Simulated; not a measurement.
# Pd2Cl4, PBE: a self-consistent calculation at fixed positions

Program: an electronic-structure code (development build), plane waves with its own PAW datasets. The cell is a known structure type with other elements put in, at an estimated volume. It was generated, and needn't be a real material.

## Input

Lengths are in Å, energies in eV and positions fractional. Keys for the starting density, mixing and convergence are left out.

```yaml
crystal:
  lattice:
    - [6.761485, 0.0, 0.0]
    - [0.0, 6.083397, 0.0]
    - [0.0, 0.0, 3.553839]
  atoms:
    - { symbol: Pd, position: [0.0, 0.0, 0.0] }
    - { symbol: Pd, position: [0.5, 0.5, 0.5] }
    - { symbol: Cl, position: [0.359, 0.27, 0.0] }
    - { symbol: Cl, position: [0.641, 0.73, 0.0] }
    - { symbol: Cl, position: [0.859, 0.23, 0.5] }
    - { symbol: Cl, position: [0.141, 0.77, 0.5] }
kpoints:
  mp_grid: { grid: [3, 3, 5], shift: [0.5, 0.0, 0.0] }
magnetization:
  spin_polarized: false
scf:
  occupations: { method: fermi_dirac, width: 0.0162 }
  lower_state_search: "off"
hamiltonian:
  pseudopotentials: { kind: paw }
  xc: pbe
basis:
  ecutwfc: 420
```

## Result

- Free energy: -18266.0225 eV per cell, -3044.3371 eV per atom (its zero depends on the PAW datasets)
- Energy extrapolated to zero smearing: -18266.0211 eV per cell
- Valence electrons: 64
- k-points at the start of the run: 12
- Spin: not polarised

Electrons near each atom are the smooth valence density's integral over a sphere (radii in Å: Pd 1.40, Cl 1.28). The spheres may overlap, only waves up to 11 Å⁻¹ are summed, and the values aren't ionic charges.

| Atom | Electrons |
|---|---|
| Pd 1 | 17.06 |
| Pd 2 | 17.06 |
| Cl 3 | 6.15 |
| Cl 4 | 6.15 |
| Cl 5 | 6.15 |
| Cl 6 | 6.15 |

Long-wave Fourier components of the smooth valence density, as its integral over the cell times exp(-iG·r), in electrons:

| h k l | d, Å | Re | Im |
|---|---|---|---|
| 1 1 0 | 4.522 | 30.6 | 0.00 |
| 1 -1 0 | 4.522 | 30.6 | 0.00 |
| 2 0 0 | 3.381 | 22.0 | 0.00 |
| 1 0 1 | 3.146 | 14.6 | 0.00 |
| 1 0 -1 | 3.146 | 14.6 | 0.00 |
| 0 1 1 | 3.069 | 21.8 | 0.00 |
| 0 1 -1 | 3.069 | 21.8 | 0.00 |
| 0 2 0 | 3.042 | 9.86 | 0.00 |
| 2 1 0 | 2.955 | 12.9 | 0.00 |
| 2 -1 0 | 2.955 | -12.9 | 0.00 |
| 1 1 1 | 2.794 | -9.61 | 0.00 |
| 1 1 -1 | 2.794 | -9.61 | 0.00 |
| 1 -1 1 | 2.794 | 9.61 | 0.00 |
| 1 -1 -1 | 2.794 | 9.61 | 0.00 |

This state isn't known to be the ground state.
